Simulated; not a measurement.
# Y2Se6Ag2Ba2Cu, r2SCAN: a self-consistent calculation at fixed positions

Program: an electronic-structure code (development build), plane waves with its own PAW datasets. The cell is a crystal's, with a point defect. It was generated, and needn't be a real material.

## Input

Lengths are in Å, energies in eV and positions fractional. Keys for the starting density, mixing and convergence are left out.

```yaml
crystal:
  lattice:
    - [4.34384, -0.020155, -0.023893]
    - [2.205273, -7.220275, -0.007511]
    - [0.05995, 0.006725, -10.83763]
  atoms:
    - { symbol: "Y", position: [0.004031, 0.005967, 0.99482] }
    - { symbol: "Y", position: [0.994523, 0.00552, 0.499504] }
    - { symbol: Se, position: [0.624853, 0.728297, 0.953133] }
    - { symbol: Se, position: [0.371861, 0.276164, 0.451339] }
    - { symbol: Se, position: [0.362728, 0.270909, 0.05171] }
    - { symbol: Se, position: [0.628257, 0.730981, 0.550946] }
    - { symbol: Ag, position: [0.536485, 0.936494, 0.747274] }
    - { symbol: Ag, position: [0.465876, 0.065217, 0.250416] }
    - { symbol: Se, position: [0.065566, 0.841539, 0.25376] }
    - { symbol: Se, position: [0.922446, 0.152246, 0.744667] }
    - { symbol: Ba, position: [0.245376, 0.509448, 0.752722] }
    - { symbol: Ba, position: [0.741415, 0.504527, 0.251106] }
    - { symbol: Cu, position: [0.783355, 0.433473, 0.947224] }
kpoints:
  mp_grid: { grid: [4, 3, 2], shift: [0.5, 0.5, 0.0] }
magnetization:
  spin_polarized: false
scf:
  occupations: { method: fermi_dirac, width: 0.027 }
  lower_state_search: "off"
hamiltonian:
  pseudopotentials: { kind: paw }
  xc: r2scan
basis:
  ecutwfc: 500
```

## Result

- Free energy: -74375.3372 eV per cell, -5721.1798 eV per atom (its zero depends on the PAW datasets)
- Energy extrapolated to zero smearing: -74375.3341 eV per cell
- Valence electrons: 195
- k-points at the start of the run: 12
- Spin: not polarised

Electrons near each atom are the smooth valence density's integral over a sphere (radii in Å: Y 1.40, Se 1.40, Ag 1.40, Ba 1.40, Cu 1.40). The spheres may overlap, only waves up to 11 Å⁻¹ are summed, and the values aren't ionic charges.

| Atom | Electrons |
|---|---|
| Y 1 | 8.76 |
| Y 2 | 8.68 |
| Se 3 | 15.34 |
| Se 4 | 15.08 |
| Se 5 | 15.13 |
| Se 6 | 15.09 |
| Ag 7 | 18.13 |
| Ag 8 | 18.11 |
| Se 9 | 15.14 |
| Se 10 | 15.16 |
| Ba 11 | 7.34 |
| Ba 12 | 7.31 |
| Cu 13 | 18.74 |

Long-wave Fourier components of the smooth valence density, as its integral over the cell times exp(-iG·r), in electrons:

| h k l | d, Å | Re | Im |
|---|---|---|---|
| 0 0 1 | 10.837 | 16.4 | 6.08 |
| 0 1 0 | 7.210 | 27.0 | -7.03 |
| 0 1 -1 | 6.006 | -11.0 | -2.41 |
| 0 1 1 | 5.999 | -20.7 | -11.0 |
| 0 0 2 | 5.419 | 1.30 | 9.82 |
| 0 1 -2 | 4.334 | -38.6 | 3.73 |
| 0 1 2 | 4.329 | -32.0 | -16.1 |
| 1 1 0 | 4.170 | -22.3 | -15.1 |
| 1 0 0 | 4.148 | -24.6 | 16.5 |
| 1 1 1 | 3.905 | 27.7 | -14.1 |
| 1 0 1 | 3.888 | -20.7 | 14.9 |
| 1 1 -1 | 3.878 | -22.9 | -18.4 |
| 1 0 -1 | 3.860 | 27.1 | 12.4 |
| 0 0 3 | 3.612 | 11.4 | 13.4 |

This state isn't known to be the ground state.
